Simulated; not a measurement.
# S8Pd2As2Na2, r2SCAN: a self-consistent calculation at fixed positions

Program: an electronic-structure code (development build), plane waves with its own PAW datasets. The cell is a known structure type with other elements put in, then strained and with its atoms displaced. It was generated, and needn't be a real material.

## Input

Lengths are in Å, energies in eV and positions fractional. Keys for the starting density, mixing and convergence are left out.

```yaml
crystal:
  lattice:
    - [-0.110504, 7.572174, -0.061205]
    - [7.632685, -0.110504, 0.217299]
    - [3.579238, 3.782057, -5.891611]
  atoms:
    - { symbol: S, position: [0.286643, 0.487034, 0.708247] }
    - { symbol: S, position: [0.500678, 0.971533, 0.716] }
    - { symbol: S, position: [0.984638, 0.798235, 0.702592] }
    - { symbol: S, position: [0.818228, 0.299126, 0.688376] }
    - { symbol: S, position: [0.164068, 0.700399, 0.276534] }
    - { symbol: S, position: [0.990678, 0.211227, 0.289424] }
    - { symbol: S, position: [0.500569, 0.999028, 0.288706] }
    - { symbol: S, position: [0.687254, 0.496337, 0.31401] }
    - { symbol: Pd, position: [0.998941, 0.516534, 0.004551] }
    - { symbol: Pd, position: [0.499274, 0.976625, 0.011346] }
    - { symbol: As, position: [0.273347, 0.759944, 0.500087] }
    - { symbol: As, position: [0.761768, 0.267151, 0.494501] }
    - { symbol: Na, position: [0.25565, 0.244104, 0.513247] }
    - { symbol: Na, position: [0.797294, 0.756396, 0.485351] }
kpoints:
  mp_grid: { grid: [3, 3, 3], shift: [0.5, 0.0, 0.5] }
magnetization:
  spin_polarized: false
scf:
  occupations: { method: fermi_dirac, width: 0.1108 }
  lower_state_search: "off"
hamiltonian:
  pseudopotentials: { kind: paw }
  xc: r2scan
basis:
  ecutwfc: 500
```

## Result

- Free energy: -33926.8342 eV per cell, -2423.3453 eV per atom (its zero depends on the PAW datasets)
- Energy extrapolated to zero smearing: -33926.8310 eV per cell
- Valence electrons: 132
- k-points at the start of the run: 14
- Spin: not polarised

Electrons near each atom are the smooth valence density's integral over a sphere (radii in Å: S 1.32, Pd 1.40, As 1.40, Na 1.40). The spheres may overlap, only waves up to 11 Å⁻¹ are summed, and the values aren't ionic charges.

| Atom | Electrons |
|---|---|
| S 1 | 5.49 |
| S 2 | 5.38 |
| S 3 | 5.43 |
| S 4 | 5.81 |
| S 5 | 5.23 |
| S 6 | 5.71 |
| S 7 | 5.89 |
| S 8 | 5.59 |
| Pd 9 | 17.32 |
| Pd 10 | 17.39 |
| As 11 | 15.12 |
| As 12 | 15.65 |
| Na 13 | 8.15 |
| Na 14 | 8.24 |

Long-wave Fourier components of the smooth valence density, as its integral over the cell times exp(-iG·r), in electrons:

| h k l | d, Å | Re | Im |
|---|---|---|---|
| 0 1 0 | 6.598 | -0.46 | 4.52 |
| 1 0 1 | 6.435 | 0.39 | -1.24 |
| 1 0 0 | 6.346 | 2.76 | 0.59 |
| 0 1 1 | 6.257 | 1.41 | 4.26 |
| 0 0 1 | 5.962 | -21.2 | -2.20 |
| 1 -1 0 | 5.448 | -53.8 | -0.70 |
| 1 1 1 | 5.296 | -51.3 | 2.26 |
| 1 -1 1 | 4.132 | -18.4 | 5.18 |
| 1 1 0 | 4.019 | -17.3 | -2.82 |
| 1 -1 -1 | 3.920 | -14.7 | 0.10 |
| 1 1 2 | 3.902 | -14.9 | -0.73 |
| 0 2 1 | 3.810 | 53.4 | -4.30 |
| 2 0 1 | 3.784 | 52.2 | -11.6 |
| 0 1 -1 | 3.612 | 0.01 | 4.25 |

This state isn't known to be the ground state.
